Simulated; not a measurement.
# Ba2In4Ir2, PBE: a self-consistent calculation at fixed positions

Program: an electronic-structure code (development build), plane waves with its own PAW datasets. The cell matches entry 7222797 of the Crystallography Open Database, at 1.014 times its volume per atom.

## Input

Lengths are in Å, energies in eV and positions fractional. Keys for the starting density, mixing and convergence are left out.

```yaml
crystal:
  lattice:
    - [4.453943, 0.0, 0.0]
    - [2.226972, -5.783696, 0.0]
    - [0.0, 0.0, -8.098079]
  atoms:
    - { symbol: Ba, position: [0.05421, 0.89158, 0.75] }
    - { symbol: Ba, position: [0.94579, 0.10842, 0.25] }
    - { symbol: In, position: [0.33619, 0.32762, 0.94503] }
    - { symbol: In, position: [0.66381, 0.67238, 0.44503] }
    - { symbol: In, position: [0.66381, 0.67238, 0.05497] }
    - { symbol: In, position: [0.33619, 0.32762, 0.55497] }
    - { symbol: Ir, position: [0.78136, 0.43728, 0.75] }
    - { symbol: Ir, position: [0.21864, 0.56272, 0.25] }
kpoints:
  mp_grid: { grid: [4, 3, 3], shift: [0.0, 0.5, 0.5] }
magnetization:
  spin_polarized: false
scf:
  occupations: { method: fermi_dirac }
  lower_state_search: "off"
hamiltonian:
  pseudopotentials: { kind: paw }
  xc: pbe
basis:
  ecutwfc: 420
```

## Result

- Free energy: -58164.1774 eV per cell, -7270.5222 eV per atom (its zero depends on the PAW datasets)
- Energy extrapolated to zero smearing: -58164.1198 eV per cell
- Valence electrons: 106
- k-points at the start of the run: 14
- Spin: not polarised

Electrons near each atom are the smooth valence density's integral over a sphere (radii in Å: Ba 1.40, In 1.40, Ir 1.40). The spheres may overlap, only waves up to 11 Å⁻¹ are summed, and the values aren't ionic charges.

| Atom | Electrons |
|---|---|
| Ba 1 | 7.41 |
| Ba 2 | 7.41 |
| In 3 | 11.54 |
| In 4 | 11.54 |
| In 5 | 11.54 |
| In 6 | 11.54 |
| Ir 7 | 15.94 |
| Ir 8 | 15.94 |

Long-wave Fourier components of the smooth valence density, as its integral over the cell times exp(-iG·r), in electrons:

| h k l | d, Å | Re | Im |
|---|---|---|---|
| 0 1 0 | 5.784 | -36.6 | 0.00 |
| 0 1 1 | 4.707 | 14.9 | 0.00 |
| 0 1 -1 | 4.707 | -14.9 | 0.00 |
| 1 0 0 | 4.157 | -4.44 | 0.00 |
| 1 1 0 | 4.157 | -4.45 | 0.00 |
| 0 0 2 | 4.049 | -6.93 | 0.00 |
| 1 0 1 | 3.698 | -9.97 | 0.00 |
| 1 0 -1 | 3.698 | 9.97 | 0.00 |
| 1 1 1 | 3.698 | 9.97 | 0.00 |
| 1 1 -1 | 3.698 | -9.97 | 0.00 |
| 0 1 2 | 3.317 | 2.17 | 0.00 |
| 0 1 -2 | 3.317 | 2.17 | 0.00 |
| 1 2 0 | 2.915 | 21.9 | 0.00 |
| 1 -1 0 | 2.915 | 21.9 | 0.00 |

This state isn't known to be the ground state.
